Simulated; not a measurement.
# Eu2N2, a composed functional: a self-consistent calculation at fixed positions

Program: an electronic-structure code (development build), plane waves with its own PAW datasets. The cell is a known structure type with other elements put in, at an estimated volume. It was generated, and needn't be a real material.

## Input

Lengths are in Å, energies in eV and positions fractional. Keys for the starting density, mixing and convergence are left out.

```yaml
crystal:
  lattice:
    - [2.601148, 5.202296, 2.601148]
    - [2.601148, 0.0, 2.601148]
    - [-2.601148, 0.0, 2.601148]
  atoms:
    - { symbol: Eu, position: [0.0, 0.0, 0.0], spin: 7.0 }
    - { symbol: Eu, position: [0.5, 0.0, 0.5], spin: 7.0 }
    - { symbol: "N", position: [0.0, 0.5, 0.5] }
    - { symbol: "N", position: [0.5, 0.5, 0.0] }
kpoints:
  mp_grid: { grid: [4, 6, 5], shift: [0.0, 0.0, 0.0] }
magnetization:
  spin_polarized: true
scf:
  occupations: { method: fermi_dirac, width: 0.0221 }
hamiltonian:
  pseudopotentials: { kind: paw }
  xc: { exchange: { b88: 0.42, pbe: 0.58 }, correlation: pbe }
basis:
  ecutwfc: 420
```

## Result

- Free energy: -18329.4881 eV per cell, -4582.3720 eV per atom (its zero depends on the PAW datasets)
- Energy extrapolated to zero smearing: -18329.4830 eV per cell
- Valence electrons: 44
- k-points at the start of the run: 42
- Spin: collinear
- Total spin moment of the cell: about 12.0 μB

Electrons near each atom are the smooth valence density's integral over a sphere (radii in Å: Eu 1.40, N 1.02). The spheres may overlap, only waves up to 11 Å⁻¹ are summed, and the values aren't ionic charges. The spin moments are the program's own, from other spheres that don't overlap.

| Atom | Electrons | Spin moment, μB |
|---|---|---|
| Eu 1 | 14.74 | 6.24 |
| Eu 2 | 14.74 | 6.24 |
| N 3 | 4.66 | -0.44 |
| N 4 | 4.66 | -0.44 |

Long-wave Fourier components of the smooth valence density, as its integral over the cell times exp(-iG·r), in electrons:

| h k l | d, Å | Re | Im |
|---|---|---|---|
| 0 1 0 | 3.003 | 12.3 | 0.00 |
| 1 0 1 | 3.003 | 12.3 | 0.00 |
| 1 0 -1 | 3.003 | 12.3 | 0.00 |
| 2 1 0 | 3.003 | 12.3 | 0.00 |
| 1 1 1 | 2.601 | 22.9 | 0.00 |
| 1 1 -1 | 2.601 | 22.9 | 0.00 |
| 2 0 0 | 2.601 | 22.9 | 0.00 |
| 1 -1 1 | 1.839 | 13.5 | 0.00 |
| 0 0 2 | 1.839 | 13.5 | 0.00 |
| 1 -1 -1 | 1.839 | 13.5 | 0.00 |
| 2 2 0 | 1.839 | 13.5 | 0.00 |
| 3 1 1 | 1.839 | 13.5 | 0.00 |
| 3 1 -1 | 1.839 | 13.5 | 0.00 |
| 0 1 2 | 1.569 | 5.05 | 0.00 |

This state isn't known to be the ground state.
